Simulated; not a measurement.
# Sr2Mg2F8, r2SCAN: a self-consistent calculation at fixed positions

Program: an electronic-structure code (development build), plane waves with its own PAW datasets. The cell is a known structure type with other elements put in, at an estimated volume. It was generated, and needn't be a real material.

## Input

Lengths are in Å, energies in eV and positions fractional. Keys for the starting density, mixing and convergence are left out.

```yaml
crystal:
  lattice:
    - [4.014786, 0.0, 0.0]
    - [2.007393, -7.059201, 0.0]
    - [0.0, 0.0, -5.661422]
  atoms:
    - { symbol: Sr, position: [0.85166, 0.29668, 0.4658] }
    - { symbol: Sr, position: [0.14834, 0.70332, 0.9658] }
    - { symbol: Mg, position: [0.41447, 0.17106, 0.0] }
    - { symbol: Mg, position: [0.58553, 0.82894, 0.5] }
    - { symbol: F, position: [0.3045, 0.391, 0.1955] }
    - { symbol: F, position: [0.6955, 0.609, 0.6955] }
    - { symbol: F, position: [0.3347, 0.3306, 0.735] }
    - { symbol: F, position: [0.6653, 0.6694, 0.235] }
    - { symbol: F, position: [0.4755, 0.049, 0.3108] }
    - { symbol: F, position: [0.5245, 0.951, 0.8108] }
    - { symbol: F, position: [0.9211, 0.1578, 0.0092] }
    - { symbol: F, position: [0.0789, 0.8422, 0.5092] }
kpoints:
  mp_grid: { grid: [5, 3, 3], shift: [0.5, 0.0, 0.5] }
magnetization:
  spin_polarized: false
scf:
  occupations: { method: fermi_dirac }
  lower_state_search: "off"
hamiltonian:
  pseudopotentials: { kind: paw }
  xc: r2scan
basis:
  ecutwfc: 500
```

## Result

- Free energy: -17465.7648 eV per cell, -1455.4804 eV per atom (its zero depends on the PAW datasets)
- Energy extrapolated to zero smearing: -17465.7648 eV per cell
- Valence electrons: 96
- k-points at the start of the run: 16
- Spin: not polarised

Electrons near each atom are the smooth valence density's integral over a sphere (radii in Å: Sr 1.40, Mg 1.40, F 0.96). The spheres may overlap, only waves up to 11 Å⁻¹ are summed, and the values aren't ionic charges.

| Atom | Electrons |
|---|---|
| Sr 1 | 7.94 |
| Sr 2 | 7.94 |
| Mg 3 | 10.38 |
| Mg 4 | 10.38 |
| F 5 | 6.78 |
| F 6 | 6.78 |
| F 7 | 6.78 |
| F 8 | 6.78 |
| F 9 | 6.81 |
| F 10 | 6.81 |
| F 11 | 6.77 |
| F 12 | 6.77 |

Long-wave Fourier components of the smooth valence density, as its integral over the cell times exp(-iG·r), in electrons:

| h k l | d, Å | Re | Im |
|---|---|---|---|
| 0 1 0 | 7.059 | 7.07 | 0.00 |
| 0 1 1 | 4.417 | -3.38 | -13.0 |
| 0 1 -1 | 4.417 | 3.38 | -13.0 |
| 1 0 0 | 3.862 | -18.1 | 0.00 |
| 1 1 0 | 3.862 | -18.1 | 0.00 |
| 0 2 0 | 3.530 | -16.4 | 0.00 |
| 1 0 1 | 3.190 | 0.05 | -11.8 |
| 1 0 -1 | 3.190 | -0.05 | -11.8 |
| 1 1 1 | 3.190 | -0.05 | 11.8 |
| 1 1 -1 | 3.190 | 0.05 | 11.8 |
| 1 2 0 | 3.054 | 3.44 | 0.00 |
| 1 -1 0 | 3.054 | 3.44 | 0.00 |
| 0 2 1 | 2.995 | -4.62 | -21.9 |
| 0 2 -1 | 2.995 | 4.62 | -21.9 |

This state isn't known to be the ground state.
